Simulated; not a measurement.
# BiBa2Sb2, r2SCAN: a self-consistent calculation at fixed positions

Program: an electronic-structure code (development build), plane waves with its own PAW datasets. The cell matches entry 4311687 of the Crystallography Open Database, at 1.028 times its volume per atom.

## Input

Lengths are in Å, energies in eV and positions fractional. Keys for the starting density, mixing and convergence are left out.

```yaml
crystal:
  lattice:
    - [-2.42321097, 3.87897416, 4.99516691]
    - [2.42321097, -3.87897416, 4.99516691]
    - [2.42321097, 3.87897416, -4.99516691]
  atoms:
    - { symbol: Bi, position: [0.0, 0.0, 0.0] }
    - { symbol: Ba, position: [0.72021, 0.22021, 0.5] }
    - { symbol: Ba, position: [0.27979, 0.77979, 0.5] }
    - { symbol: Sb, position: [0.7016, 0.5, 0.2016] }
    - { symbol: Sb, position: [0.2984, 0.5, 0.7984] }
kpoints:
  mp_grid: { grid: [3, 4, 5], shift: [0.0, 0.5, 0.0] }
magnetization:
  spin_polarized: false
scf:
  occupations: { method: fermi_dirac }
  lower_state_search: "off"
hamiltonian:
  pseudopotentials: { kind: paw }
  xc: r2scan
basis:
  ecutwfc: 500
```

## Result

- Free energy: -37343.3019 eV per cell, -7468.6604 eV per atom (its zero depends on the PAW datasets)
- Energy extrapolated to zero smearing: -37343.2710 eV per cell
- Valence electrons: 65
- k-points at the start of the run: 30
- Spin: not polarised

Electrons near each atom are the smooth valence density's integral over a sphere (radii in Å: Bi 1.40, Ba 1.40, Sb 1.40). The spheres may overlap, only waves up to 11 Å⁻¹ are summed, and the values aren't ionic charges.

| Atom | Electrons |
|---|---|
| Bi 1 | 12.80 |
| Ba 2 | 7.35 |
| Ba 3 | 7.35 |
| Sb 4 | 13.11 |
| Sb 5 | 13.11 |

Long-wave Fourier components of the smooth valence density, as its integral over the cell times exp(-iG·r), in electrons:

| h k l | d, Å | Re | Im |
|---|---|---|---|
| 0 1 -1 | 6.127 | 2.10 | 0.00 |
| 1 0 0 | 6.127 | 2.10 | 0.00 |
| 1 1 -1 | 4.995 | 24.0 | 0.00 |
| 0 1 0 | 4.360 | -9.99 | 0.00 |
| 1 0 -1 | 4.360 | -9.99 | 0.00 |
| 0 0 1 | 4.110 | 6.52 | 0.00 |
| 1 -1 0 | 4.110 | 6.52 | 0.00 |
| 1 -1 1 | 3.879 | 2.27 | 0.00 |
| 2 0 -1 | 3.174 | 20.9 | 0.00 |
| 0 2 -1 | 3.174 | 20.9 | 0.00 |
| 1 1 0 | 3.174 | 20.9 | 0.00 |
| 1 1 -2 | 3.174 | 20.9 | 0.00 |
| 0 2 -2 | 3.064 | -13.4 | 0.00 |
| 2 0 0 | 3.064 | -13.4 | 0.00 |

This state isn't known to be the ground state.
